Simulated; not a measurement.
# Sc2Au2Si2, PBE: a self-consistent calculation at fixed positions

Program: an electronic-structure code (development build), plane waves with its own PAW datasets. The cell is strained, with displaced atoms. It was generated, and needn't be a real material.

## Input

Lengths are in Å, energies in eV and positions fractional. Keys for the starting density, mixing and convergence are left out.

```yaml
crystal:
  lattice:
    - [4.045399, 0.031669, -0.018575]
    - [-1.995273, 3.588183, -0.043197]
    - [-0.030002, -0.097884, 6.615119]
  atoms:
    - { symbol: Sc, position: [0.013483, 0.019939, 0.488896] }
    - { symbol: Au, position: [0.680809, 0.335031, 0.220542] }
    - { symbol: Au, position: [0.653158, 0.331239, 0.78827] }
    - { symbol: Sc, position: [0.005894, 0.005201, 0.997841] }
    - { symbol: Si, position: [0.34389, 0.670741, 0.298134] }
    - { symbol: Si, position: [0.33756, 0.675068, 0.705469] }
kpoints:
  mp_grid: { grid: [5, 5, 3], shift: [0.5, 0.0, 0.5] }
magnetization:
  spin_polarized: false
scf:
  occupations: { method: fermi_dirac }
  lower_state_search: "off"
hamiltonian:
  pseudopotentials: { kind: paw }
  xc: pbe
basis:
  ecutwfc: 420
```

## Result

- Free energy: -31845.8000 eV per cell, -5307.6333 eV per atom (its zero depends on the PAW datasets)
- Energy extrapolated to zero smearing: -31845.7807 eV per cell
- Valence electrons: 68
- k-points at the start of the run: 38
- Spin: not polarised

Electrons near each atom are the smooth valence density's integral over a sphere (radii in Å: Sc 1.40, Au 1.40, Si 1.40). The spheres may overlap, only waves up to 11 Å⁻¹ are summed, and the values aren't ionic charges.

| Atom | Electrons |
|---|---|
| Sc 1 | 9.79 |
| Au 2 | 18.30 |
| Au 3 | 18.29 |
| Sc 4 | 9.75 |
| Si 5 | 3.83 |
| Si 6 | 3.78 |

Long-wave Fourier components of the smooth valence density, as the integral over the cell of the density times exp(-iG·r), in electrons:

| h k l | d, Å | Re | Im |
|---|---|---|---|
| 0 0 1 | 6.613 | 5.42 | -0.71 |
| 0 1 0 | 3.603 | -0.43 | -21.5 |
| 1 0 0 | 3.550 | -0.55 | 19.4 |
| 1 -1 0 | 3.504 | -0.48 | -19.8 |
| 0 0 2 | 3.306 | -11.6 | 2.50 |
| 0 1 -1 | 3.203 | -2.13 | -4.56 |
| 1 0 -1 | 3.157 | -3.35 | 7.43 |
| 0 1 1 | 3.125 | -2.21 | -4.50 |
| 1 -1 1 | 3.105 | -1.31 | -4.15 |
| 1 0 1 | 3.099 | -1.02 | 3.23 |
| 1 -1 -1 | 3.088 | -2.96 | -6.44 |
| 0 1 -2 | 2.472 | 18.5 | 12.9 |
| 1 0 -2 | 2.447 | 19.6 | -14.5 |
| 1 -1 2 | 2.413 | 20.0 | 14.9 |

This state isn't known to be the ground state.
